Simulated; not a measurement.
# Li4Sn2Zn2, a composed functional: a self-consistent calculation at fixed positions

Program: an electronic-structure code (development build), plane waves with its own PAW datasets. The cell is strained, with displaced atoms. It was generated, and needn't be a real material.

## Input

Lengths are in Å, energies in eV and positions fractional. Keys for the starting density, mixing and convergence are left out.

```yaml
crystal:
  lattice:
    - [-3.282858, 0.006169, 3.148899]
    - [3.341949, 0.021701, 3.207991]
    - [0.015532, 6.332412, 0.02787]
  atoms:
    - { symbol: Li, position: [0.008849, 0.551587, 0.279926] }
    - { symbol: Li, position: [0.484481, 0.960104, 0.692274] }
    - { symbol: Li, position: [0.031903, 0.405209, 0.745044] }
    - { symbol: Li, position: [0.466342, 0.063745, 0.238816] }
    - { symbol: Sn, position: [0.978668, 0.004621, 0.002817] }
    - { symbol: Sn, position: [0.531681, 0.441132, 0.500821] }
    - { symbol: Zn, position: [0.019622, 0.017506, 0.510343] }
    - { symbol: Zn, position: [0.542019, 0.453853, 0.977117] }
kpoints:
  mp_grid: { grid: [4, 4, 3], shift: [0.0, 0.5, 0.5] }
magnetization:
  spin_polarized: false
scf:
  occupations: { method: fermi_dirac }
  lower_state_search: "off"
hamiltonian:
  pseudopotentials: { kind: paw }
  xc: { exchange: b88, correlation: pbe }
basis:
  ecutwfc: 420
```

## Result

- Free energy: -19566.1319 eV per cell, -2445.7665 eV per atom (its zero depends on the PAW datasets)
- Energy extrapolated to zero smearing: -19566.0980 eV per cell
- Valence electrons: 64
- k-points at the start of the run: 24
- Spin: not polarised

Electrons near each atom are the smooth valence density's integral over a sphere (radii in Å: Li 1.40, Sn 1.40, Zn 1.40). The spheres may overlap, only waves up to 11 Å⁻¹ are summed, and the values aren't ionic charges.

| Atom | Electrons |
|---|---|
| Li 1 | 2.86 |
| Li 2 | 2.96 |
| Li 3 | 3.05 |
| Li 4 | 3.03 |
| Sn 5 | 12.30 |
| Sn 6 | 12.38 |
| Zn 7 | 11.19 |
| Zn 8 | 11.09 |

Long-wave Fourier components of the smooth valence density, as its integral over the cell times exp(-iG·r), in electrons:

| h k l | d, Å | Re | Im |
|---|---|---|---|
| 0 0 1 | 6.332 | -1.41 | 2.01 |
| 0 1 0 | 4.628 | 1.36 | -9.17 |
| 1 0 0 | 4.545 | 0.39 | 3.64 |
| 0 1 1 | 3.754 | 1.30 | 0.54 |
| 0 1 -1 | 3.720 | -0.78 | 1.93 |
| 1 0 1 | 3.698 | 0.69 | 2.23 |
| 1 0 -1 | 3.687 | 1.07 | 3.82 |
| 1 -1 0 | 3.312 | 25.8 | -8.11 |
| 1 1 0 | 3.178 | 26.9 | 0.23 |
| 0 0 2 | 3.166 | 26.9 | -0.04 |
| 1 -1 -1 | 2.940 | 3.26 | -0.45 |
| 1 -1 1 | 2.929 | -1.74 | 2.97 |
| 1 1 1 | 2.850 | 3.48 | 3.50 |
| 1 1 -1 | 2.830 | -1.33 | -0.01 |

This state isn't known to be the ground state.
